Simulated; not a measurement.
# Nb4Hf6Ga6, PBE: a self-consistent calculation at fixed positions

Program: an electronic-structure code (development build), plane waves with its own PAW datasets. The cell matches entry 1523236 of the Crystallography Open Database, at 1.000 times its volume per atom.

## Input

Lengths are in Å, energies in eV and positions fractional. Keys for the starting density, mixing and convergence are left out.

```yaml
crystal:
  lattice:
    - [3.939636, 6.823646, 0.0]
    - [-3.939636, 6.823646, 0.0]
    - [0.0, 0.0, 5.447188]
  atoms:
    - { symbol: Nb, position: [0.3333, 0.3334, 0.0] }
    - { symbol: Nb, position: [0.6666, 0.6667, 0.5] }
    - { symbol: Nb, position: [0.6667, 0.6666, 0.0] }
    - { symbol: Nb, position: [0.3334, 0.3333, 0.5] }
    - { symbol: Hf, position: [0.244, 0.756, 0.25] }
    - { symbol: Hf, position: [0.244, 0.0, 0.75] }
    - { symbol: Hf, position: [0.0, 0.244, 0.25] }
    - { symbol: Hf, position: [0.756, 0.244, 0.75] }
    - { symbol: Hf, position: [0.756, 0.0, 0.25] }
    - { symbol: Hf, position: [0.0, 0.756, 0.75] }
    - { symbol: Ga, position: [0.61, 0.39, 0.25] }
    - { symbol: Ga, position: [0.61, 0.0, 0.75] }
    - { symbol: Ga, position: [0.0, 0.61, 0.25] }
    - { symbol: Ga, position: [0.39, 0.61, 0.75] }
    - { symbol: Ga, position: [0.39, 0.0, 0.25] }
    - { symbol: Ga, position: [0.0, 0.39, 0.75] }
kpoints:
  mp_grid: { grid: [3, 3, 4], shift: [0.0, 0.0, 0.5] }
magnetization:
  spin_polarized: false
scf:
  occupations: { method: fermi_dirac }
  lower_state_search: "off"
hamiltonian:
  pseudopotentials: { kind: paw }
  xc: pbe
basis:
  ecutwfc: 420
```

## Result

- Free energy: -135242.6793 eV per cell, -8452.6675 eV per atom (its zero depends on the PAW datasets)
- Energy extrapolated to zero smearing: -135242.5446 eV per cell
- Valence electrons: 286
- k-points at the start of the run: 12
- Spin: not polarised

Electrons near each atom are the smooth valence density's integral over a sphere (radii in Å: Nb 1.40, Hf 1.40, Ga 1.40). The spheres may overlap, only waves up to 11 Å⁻¹ are summed, and the values aren't ionic charges.

| Atom | Electrons |
|---|---|
| Nb 1 | 11.36 |
| Nb 2 | 11.36 |
| Nb 3 | 11.36 |
| Nb 4 | 11.36 |
| Hf 5 | 23.94 |
| Hf 6 | 23.94 |
| Hf 7 | 23.94 |
| Hf 8 | 23.94 |
| Hf 9 | 23.94 |
| Hf 10 | 23.94 |
| Ga 11 | 12.49 |
| Ga 12 | 12.49 |
| Ga 13 | 12.49 |
| Ga 14 | 12.49 |
| Ga 15 | 12.49 |
| Ga 16 | 12.49 |

Long-wave Fourier components of the smooth valence density, as its integral over the cell times exp(-iG·r), in electrons:

| h k l | d, Å | Re | Im |
|---|---|---|---|
| 0 1 0 | 6.824 | 15.4 | 0.00 |
| 1 0 0 | 6.824 | 15.4 | 0.00 |
| 1 1 0 | 6.824 | 15.4 | 0.00 |
| 1 -1 0 | 3.940 | -30.4 | 0.00 |
| 1 2 0 | 3.940 | -30.4 | 0.00 |
| 2 1 0 | 3.940 | -30.4 | 0.00 |
| 0 2 0 | 3.412 | -26.2 | 0.00 |
| 2 0 0 | 3.412 | -26.2 | 0.00 |
| 2 2 0 | 3.412 | -26.3 | 0.00 |
| 1 -1 1 | 3.192 | 26.8 | 0.00 |
| 1 -1 -1 | 3.192 | -26.8 | 0.00 |
| 1 2 1 | 3.192 | 26.8 | 0.00 |
| 1 2 -1 | 3.192 | -26.8 | 0.00 |
| 2 1 1 | 3.192 | -26.8 | 0.00 |

This state isn't known to be the ground state.
